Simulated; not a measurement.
# Ge2C2CdCo3N, a composed functional: a self-consistent calculation at fixed positions

Program: an electronic-structure code (development build), plane waves with its own PAW datasets. The cell is a stack of two films. It was generated, and needn't be a real material.

## Input

Lengths are in Å, energies in eV and positions fractional. Keys for the starting density, mixing and convergence are left out.

```yaml
crystal:
  lattice:
    - [3.494204, 0.031519, 0.00683]
    - [0.031519, 3.432328, -0.013424]
    - [0.017209, -0.033825, 8.522405]
  atoms:
    - { symbol: Ge, position: [0.972619, 0.713009, 0.161269] }
    - { symbol: Ge, position: [0.518675, 0.162144, 0.356236] }
    - { symbol: C, position: [0.439765, 0.693958, 0.057869] }
    - { symbol: C, position: [0.977926, 0.209089, 0.258802] }
    - { symbol: Cd, position: [0.227172, 0.236885, 0.558777] }
    - { symbol: Co, position: [0.260119, 0.736769, 0.839824] }
    - { symbol: Co, position: [0.748424, 0.275754, 0.831392] }
    - { symbol: Co, position: [0.754882, 0.786924, 0.565149] }
    - { symbol: "N", position: [0.760803, 0.748246, 0.833661] }
kpoints:
  mp_grid: { grid: [5, 5, 2], shift: [0.0, 0.5, 0.5] }
magnetization:
  spin_polarized: false
scf:
  occupations: { method: fermi_dirac, width: 0.0627 }
  lower_state_search: "off"
hamiltonian:
  pseudopotentials: { kind: paw }
  xc: { exchange: pbe, correlation: none }
basis:
  ecutwfc: 420
```

## Result

- Free energy: -32816.7689 eV per cell, -3646.3077 eV per atom (its zero depends on the PAW datasets)
- Energy extrapolated to zero smearing: -32816.7322 eV per cell
- Valence electrons: 112
- k-points at the start of the run: 25
- Spin: not polarised

Electrons near each atom are the smooth valence density's integral over a sphere (radii in Å: Ge 1.40, C 1.06, Cd 1.40, Co 1.39, N 1.02). The spheres may overlap, only waves up to 11 Å⁻¹ are summed, and the values aren't ionic charges.

| Atom | Electrons |
|---|---|
| Ge 1 | 13.98 |
| Ge 2 | 14.23 |
| C 3 | 3.78 |
| C 4 | 4.20 |
| Cd 5 | 19.63 |
| Co 6 | 18.05 |
| Co 7 | 18.04 |
| Co 8 | 17.00 |
| N 9 | 5.53 |

Long-wave Fourier components of the smooth valence density, as its integral over the cell times exp(-iG·r), in electrons:

| h k l | d, Å | Re | Im |
|---|---|---|---|
| 0 0 1 | 8.522 | -11.4 | 18.7 |
| 0 0 2 | 4.261 | -2.13 | 6.61 |
| 1 0 0 | 3.494 | 1.84 | 5.04 |
| 0 1 0 | 3.432 | 3.82 | 3.34 |
| 1 0 1 | 3.237 | 5.32 | -0.69 |
| 1 0 -1 | 3.228 | 7.62 | 3.38 |
| 0 1 -1 | 3.192 | -7.98 | 20.1 |
| 0 1 1 | 3.175 | -13.6 | 12.7 |
| 0 0 3 | 2.841 | -37.0 | 19.5 |
| 1 0 2 | 2.707 | -5.46 | -22.7 |
| 1 0 -2 | 2.696 | -1.88 | 11.9 |
| 0 1 -2 | 2.683 | -10.9 | -1.88 |
| 0 1 2 | 2.663 | 16.6 | 1.63 |
| 1 1 0 | 2.471 | -7.53 | 11.5 |

This state isn't known to be the ground state.
